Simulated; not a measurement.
# Cu2O6V2, PBE +U: a self-consistent calculation at fixed positions

Program: an electronic-structure code (development build), plane waves with its own PAW datasets. The cell matches entry 1530636 of the Crystallography Open Database, at 0.971 times its volume per atom.

## Input

Lengths are in Å, energies in eV and positions fractional. Keys for the starting density, mixing and convergence are left out.

```yaml
crystal:
  lattice:
    - [2.4591411, 1.41978506, 4.64971784]
    - [-2.4591411, 1.41978506, 4.64971784]
    - [0.0, -2.83957013, 4.64971784]
  atoms:
    - { symbol: Cu, position: [0.14183, 0.14183, 0.14183], spin: 0.7 }
    - { symbol: Cu, position: [0.85817, 0.85817, 0.85817], spin: 0.7 }
    - { symbol: O, position: [0.44695, 0.71405, 0.0685] }
    - { symbol: O, position: [0.0685, 0.44695, 0.71405] }
    - { symbol: O, position: [0.71405, 0.0685, 0.44695] }
    - { symbol: O, position: [0.55305, 0.28595, 0.9315] }
    - { symbol: O, position: [0.9315, 0.55305, 0.28595] }
    - { symbol: O, position: [0.28595, 0.9315, 0.55305] }
    - { symbol: V, position: [0.35471, 0.35471, 0.35471], spin: 1.4 }
    - { symbol: V, position: [0.64529, 0.64529, 0.64529], spin: 1.4 }
  symmetry: { detect: false, time_reversal: true }
kpoints:
  mp_grid: { grid: [5, 5, 5], shift: [0.5, 0.5, 0.5] }
magnetization:
  spin_polarized: true
scf:
  occupations: { method: fermi_dirac, width: 0.0274 }
hamiltonian:
  pseudopotentials: { kind: paw }
  xc: pbe
  hubbard:
    projectors: all-electron-ortho-atomic
    sites:
      - { species: Cu, l: d, u_eff: 2.43 }
      - { species: V, l: d, u_eff: 6.06 }
basis:
  ecutwfc: 420
```

## Result

- Free energy: -22468.2135 eV per cell, -2246.8214 eV per atom (its zero depends on the PAW datasets)
- Energy extrapolated to zero smearing: -22468.2122 eV per cell
- Valence electrons: 100
- k-points at the start of the run: 63
- Spin: collinear
- Total spin moment of the cell: about 0.0 μB

Electrons near each atom are the smooth valence density's integral over a sphere (radii in Å: Cu 1.40, O 0.95, V 1.40). The spheres may overlap, only waves up to 11 Å⁻¹ are summed, and the values aren't ionic charges. The spin moments are the program's own, from other spheres that don't overlap.

| Atom | Electrons | Spin moment, μB |
|---|---|---|
| Cu 1 | 18.71 | -0.50 |
| Cu 2 | 18.70 | -0.52 |
| O 3 | 5.79 | -0.10 |
| O 4 | 5.78 | -0.14 |
| O 5 | 5.77 | -0.19 |
| O 6 | 5.78 | -0.17 |
| O 7 | 5.79 | -0.13 |
| O 8 | 5.79 | -0.12 |
| V 9 | 13.95 | 0.70 |
| V 10 | 13.95 | 0.72 |

Long-wave Fourier components of the smooth valence density, as its integral over the cell times exp(-iG·r), in electrons:

| h k l | d, Å | Re | Im |
|---|---|---|---|
| 1 1 1 | 4.650 | -6.71 | 0.00 |
| 0 1 0 | 4.074 | 5.69 | -0.01 |
| 1 0 0 | 4.074 | 5.70 | -0.01 |
| 0 0 1 | 4.074 | 5.71 | 0.01 |
| 1 0 1 | 3.635 | -13.7 | 0.01 |
| 0 1 1 | 3.635 | -13.7 | -0.05 |
| 1 1 0 | 3.635 | -13.7 | 0.01 |
| 2 1 1 | 2.698 | -36.7 | -0.01 |
| 1 2 1 | 2.698 | -36.6 | 0.01 |
| 1 1 2 | 2.698 | -36.7 | -0.02 |
| 1 -1 0 | 2.459 | 29.1 | 0.00 |
| 0 1 -1 | 2.459 | 29.1 | -0.02 |
| 1 0 -1 | 2.459 | 29.1 | -0.02 |
| 2 1 2 | 2.334 | -3.07 | 0.04 |

This state isn't known to be the ground state.
